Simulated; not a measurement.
# Tb2As4Cu, r2SCAN: a self-consistent calculation at fixed positions

Program: an electronic-structure code (development build), plane waves with its own PAW datasets. The cell is a crystal's, with a point defect. It was generated, and needn't be a real material.

## Input

Lengths are in Å, energies in eV and positions fractional. Keys for the starting density, mixing and convergence are left out.

```yaml
crystal:
  lattice:
    - [3.811603, -0.045679, 0.039132]
    - [-0.045679, 3.851267, 0.019481]
    - [0.099321, 0.049445, 9.814923]
  atoms:
    - { symbol: Tb, position: [0.243761, 0.235651, 0.239497], spin: 6.0 }
    - { symbol: Tb, position: [0.751808, 0.741097, 0.754021], spin: 6.0 }
    - { symbol: As, position: [0.744258, 0.262368, 0.987377], spin: 0.0 }
    - { symbol: As, position: [0.230829, 0.778955, 0.00117], spin: 0.0 }
    - { symbol: As, position: [0.751446, 0.732332, 0.335498], spin: 0.0 }
    - { symbol: As, position: [0.241377, 0.253168, 0.658952], spin: 0.0 }
    - { symbol: Cu, position: [0.718082, 0.243944, 0.476321], spin: 1.0 }
kpoints:
  mp_grid: { grid: [5, 5, 2], shift: [0.5, 0.0, 0.0] }
magnetization:
  spin_polarized: true
scf:
  occupations: { method: fermi_dirac }
hamiltonian:
  pseudopotentials: { kind: paw }
  xc: r2scan
basis:
  ecutwfc: 500
```

## Result

- Free energy: -46009.6646 eV per cell, -6572.8092 eV per atom (its zero depends on the PAW datasets)
- Energy extrapolated to zero smearing: -46009.6067 eV per cell
- Valence electrons: 117
- k-points at the start of the run: 26
- Spin: collinear
- Total spin moment of the cell: about 12.1 μB

Electrons near each atom are the smooth valence density's integral over a sphere (radii in Å: Tb 1.40, As 1.40, Cu 1.40). The spheres may overlap, only waves up to 11 Å⁻¹ are summed, and the values aren't ionic charges. The spin moments are the program's own, from other spheres that don't overlap.

| Atom | Electrons | Spin moment, μB |
|---|---|---|
| Tb 1 | 16.78 | 6.05 |
| Tb 2 | 16.76 | 6.04 |
| As 3 | 14.11 | -0.03 |
| As 4 | 14.13 | -0.02 |
| As 5 | 14.34 | -0.02 |
| As 6 | 14.24 | -0.04 |
| Cu 7 | 18.67 | -0.01 |

Long-wave Fourier components of the smooth valence density, as its integral over the cell times exp(-iG·r), in electrons:

| h k l | d, Å | Re | Im |
|---|---|---|---|
| 0 0 1 | 9.813 | -3.15 | -1.93 |
| 0 0 2 | 4.907 | -0.24 | 5.17 |
| 0 1 0 | 3.850 | 0.73 | -16.1 |
| 1 0 0 | 3.810 | -0.79 | 15.6 |
| 0 1 1 | 3.597 | -6.74 | 14.0 |
| 1 0 1 | 3.577 | -1.80 | -14.8 |
| 0 1 -1 | 3.572 | 9.47 | 16.3 |
| 1 0 -1 | 3.527 | 9.04 | -15.6 |
| 0 0 3 | 3.271 | 25.0 | -3.42 |
| 0 1 2 | 3.045 | -12.5 | -15.7 |
| 1 0 2 | 3.040 | -29.2 | 11.5 |
| 0 1 -2 | 3.014 | 16.0 | -13.7 |
| 1 0 -2 | 2.980 | 23.2 | 14.2 |
| 1 -1 0 | 2.741 | 7.76 | -7.88 |

This state isn't known to be the ground state. An open f shell has many self-consistent states, and a run often ends in a higher one.
